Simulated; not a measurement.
# O2AgCu, a composed functional: a self-consistent calculation at fixed positions

Program: an electronic-structure code (development build), plane waves with its own PAW datasets. The cell is strained, with displaced atoms. It was generated, and needn't be a real material.

## Input

Lengths are in Å, energies in eV and positions fractional. Keys for the starting density, mixing and convergence are left out.

```yaml
crystal:
  lattice:
    - [-0.017064, 2.849702, 0.005739]
    - [3.074309, -1.443306, -0.015718]
    - [1.853858, -0.02243, -5.753932]
  atoms:
    - { symbol: O, position: [0.101146, 0.27922, 0.293098], spin: 0.0 }
    - { symbol: O, position: [0.841043, 0.732883, 0.674029], spin: 0.0 }
    - { symbol: Ag, position: [0.966069, 0.991963, 0.029851], spin: 0.0 }
    - { symbol: Cu, position: [0.519311, 0.050598, 0.478106], spin: 1.0 }
kpoints:
  mp_grid: { grid: [4, 4, 2], shift: [0, 0, 0] }
magnetization:
  spin_polarized: true
scf:
  occupations: { method: fermi_dirac }
hamiltonian:
  pseudopotentials: { kind: paw }
  xc: { exchange: pbesol, correlation: pbesol, exx: { coeff: 0.187 } }
basis:
  ecutwfc: 420
```

## Result

The hybrid ran on the mesh above. Its free energy and density were then corrected to a 7×6×3 mesh, by adding the change that a PBEsol run showed between the two meshes.

- Free energy: -15254.2645 eV per cell, -3813.5661 eV per atom (its zero depends on the PAW datasets)
- Valence electrons: 50
- k-points at the start of the run: 20
- Spin: collinear, with every site's spin moment under 0.01 μB

Electrons near each atom are the smooth valence density's integral over a sphere (radii in Å: O 0.95, Ag 1.40, Cu 1.40). The spheres may overlap, only waves up to 11 Å⁻¹ are summed, and the values aren't ionic charges.

| Atom | Electrons |
|---|---|
| O 1 | 5.71 |
| O 2 | 5.53 |
| Ag 3 | 18.02 |
| Cu 4 | 19.65 |

Long-wave Fourier components of the smooth valence density, as the integral over the cell of the density times exp(-iG·r), in electrons:

| h k l | d, Å | Re | Im |
|---|---|---|---|
| 0 0 1 | 5.746 | -4.77 | -5.89 |
| 0 1 1 | 3.002 | -9.20 | 0.34 |
| 0 1 0 | 2.914 | 24.6 | -3.76 |
| 0 0 2 | 2.873 | 18.8 | -1.97 |
| 1 -1 0 | 2.570 | 2.67 | 0.29 |
| 1 0 0 | 2.550 | 2.88 | 4.90 |
| 1 -1 -1 | 2.480 | 15.9 | 3.62 |
| 0 1 2 | 2.464 | 29.0 | -3.01 |
| 1 0 1 | 2.454 | 17.0 | -1.51 |
| 0 1 -1 | 2.324 | 5.38 | 6.95 |
| 1 -1 1 | 2.232 | 24.6 | 4.89 |
| 1 0 -1 | 2.224 | 23.7 | 0.88 |
| 1 -1 -2 | 2.065 | -3.54 | 5.40 |
| 1 0 2 | 2.046 | -2.85 | -3.16 |

This state isn't known to be the ground state.
